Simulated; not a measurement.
# Tl2Hg2, PBE: a self-consistent calculation at fixed positions

Program: an electronic-structure code (development build), plane waves with its own PAW datasets. The cell is strained, with displaced atoms. It was generated, and needn't be a real material.

## Input

Lengths are in Å, energies in eV and positions fractional. Keys for the starting density, mixing and convergence are left out.

```yaml
crystal:
  lattice:
    - [7.415013, -0.085801, -0.104269]
    - [-0.0429, 3.748106, -0.004012]
    - [-0.052135, -0.004012, 3.753746]
  atoms:
    - { symbol: Tl, position: [0.258817, 0.454802, 0.438377] }
    - { symbol: Tl, position: [0.758178, 0.515537, 0.431488] }
    - { symbol: Hg, position: [0.004957, 0.978498, 0.023399] }
    - { symbol: Hg, position: [0.495648, 0.992681, 0.942432] }
kpoints:
  mp_grid: { grid: [3, 5, 5], shift: [0.0, 0.0, 0.0] }
magnetization:
  spin_polarized: false
scf:
  occupations: { method: fermi_dirac }
  lower_state_search: "off"
hamiltonian:
  pseudopotentials: { kind: paw }
  xc: pbe
basis:
  ecutwfc: 420
```

## Result

- Free energy: -50515.0776 eV per cell, -12628.7694 eV per atom (its zero depends on the PAW datasets)
- Energy extrapolated to zero smearing: -50515.0553 eV per cell
- Valence electrons: 66
- k-points at the start of the run: 38
- Spin: not polarised

Electrons near each atom are the smooth valence density's integral over a sphere (radii in Å: Tl 1.40, Hg 1.40). The spheres may overlap, only waves up to 11 Å⁻¹ are summed, and the values aren't ionic charges.

| Atom | Electrons |
|---|---|
| Tl 1 | 11.26 |
| Tl 2 | 11.25 |
| Hg 3 | 18.57 |
| Hg 4 | 18.56 |

Long-wave Fourier components of the smooth valence density, as its integral over the cell times exp(-iG·r), in electrons:

| h k l | d, Å | Re | Im |
|---|---|---|---|
| 1 0 0 | 7.411 | -0.05 | -1.07 |
| 0 0 1 | 3.753 | 12.6 | -3.68 |
| 0 1 0 | 3.747 | 12.5 | 1.10 |
| 2 0 0 | 3.706 | 12.3 | 1.67 |
| 1 0 -1 | 3.386 | 0.40 | 6.24 |
| 1 -1 0 | 3.376 | 2.75 | -2.45 |
| 1 1 0 | 3.313 | -2.90 | 0.30 |
| 1 0 1 | 3.311 | 1.13 | -7.40 |
| 2 0 -1 | 2.674 | 32.4 | -8.37 |
| 2 -1 0 | 2.666 | 33.7 | -4.44 |
| 0 1 -1 | 2.655 | 32.4 | -3.97 |
| 0 1 1 | 2.648 | 31.6 | 9.91 |
| 2 1 0 | 2.605 | 33.2 | 1.74 |
| 2 0 1 | 2.601 | 31.8 | 5.59 |

This state isn't known to be the ground state.
